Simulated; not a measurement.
# Tl2Tb2, PBE: a self-consistent calculation at fixed positions

Program: an electronic-structure code (development build), plane waves with its own PAW datasets. The cell matches entry 1527558 of the Crystallography Open Database, at 0.995 times its volume per atom.

## Input

Lengths are in Å, energies in eV and positions fractional. Keys for the starting density, mixing and convergence are left out.

```yaml
crystal:
  lattice:
    - [3.75416884, 0.0, 3.75416884]
    - [0.0, 3.75416884, 0.0]
    - [3.75416884, 0.0, -3.75416884]
  atoms:
    - { symbol: Tl, position: [0.0, 0.5, 0.5] }
    - { symbol: Tl, position: [0.5, 0.5, 0.0] }
    - { symbol: Tb, position: [0.0, 0.0, 0.0] }
    - { symbol: Tb, position: [0.5, 0.0, 0.5] }
kpoints:
  mp_grid: { grid: [4, 5, 4], shift: [0.0, 0.5, 0.0] }
magnetization:
  spin_polarized: true
scf:
  occupations: { method: fermi_dirac }
hamiltonian:
  pseudopotentials: { kind: paw }
  xc: pbe
basis:
  ecutwfc: 420
```

## Result

- Free energy: -42777.3482 eV per cell, -10694.3371 eV per atom (its zero depends on the PAW datasets)
- Energy extrapolated to zero smearing: -42777.1543 eV per cell
- Valence electrons: 64
- k-points at the start of the run: 18
- Spin: collinear
- Total spin moment of the cell: about 12.1 μB

Electrons near each atom are the smooth valence density's integral over a sphere (radii in Å: Tl 1.40, Tb 1.40). The spheres may overlap, only waves up to 11 Å⁻¹ are summed, and the values aren't ionic charges. The spin moments are the program's own, from other spheres that don't overlap.

| Atom | Electrons | Spin moment, μB |
|---|---|---|
| Tl 1 | 11.44 | -0.01 |
| Tl 2 | 11.44 | -0.01 |
| Tb 3 | 16.77 | 5.91 |
| Tb 4 | 16.77 | 5.91 |

Long-wave Fourier components of the smooth valence density, as its integral over the cell times exp(-iG·r), in electrons:

| h k l | d, Å | Re | Im |
|---|---|---|---|
| 1 0 1 | 3.754 | 9.71 | 0.00 |
| 0 1 0 | 3.754 | 9.70 | 0.00 |
| 1 0 -1 | 3.754 | 9.71 | 0.00 |
| 1 1 1 | 2.655 | 32.7 | 0.00 |
| 1 -1 1 | 2.655 | 32.7 | 0.00 |
| 2 0 0 | 2.655 | 32.7 | 0.00 |
| 0 0 2 | 2.655 | 32.7 | 0.00 |
| 1 1 -1 | 2.655 | 32.7 | 0.00 |
| 1 -1 -1 | 2.655 | 32.7 | 0.00 |
| 0 1 2 | 2.167 | 8.45 | 0.00 |
| 0 1 -2 | 2.167 | 8.45 | 0.00 |
| 2 1 0 | 2.167 | 8.45 | 0.00 |
| 2 -1 0 | 2.167 | 8.45 | 0.00 |
| 2 0 2 | 1.877 | 20.6 | 0.00 |

This state isn't known to be the ground state. An open f shell has many self-consistent states, and a run often ends in a higher one.
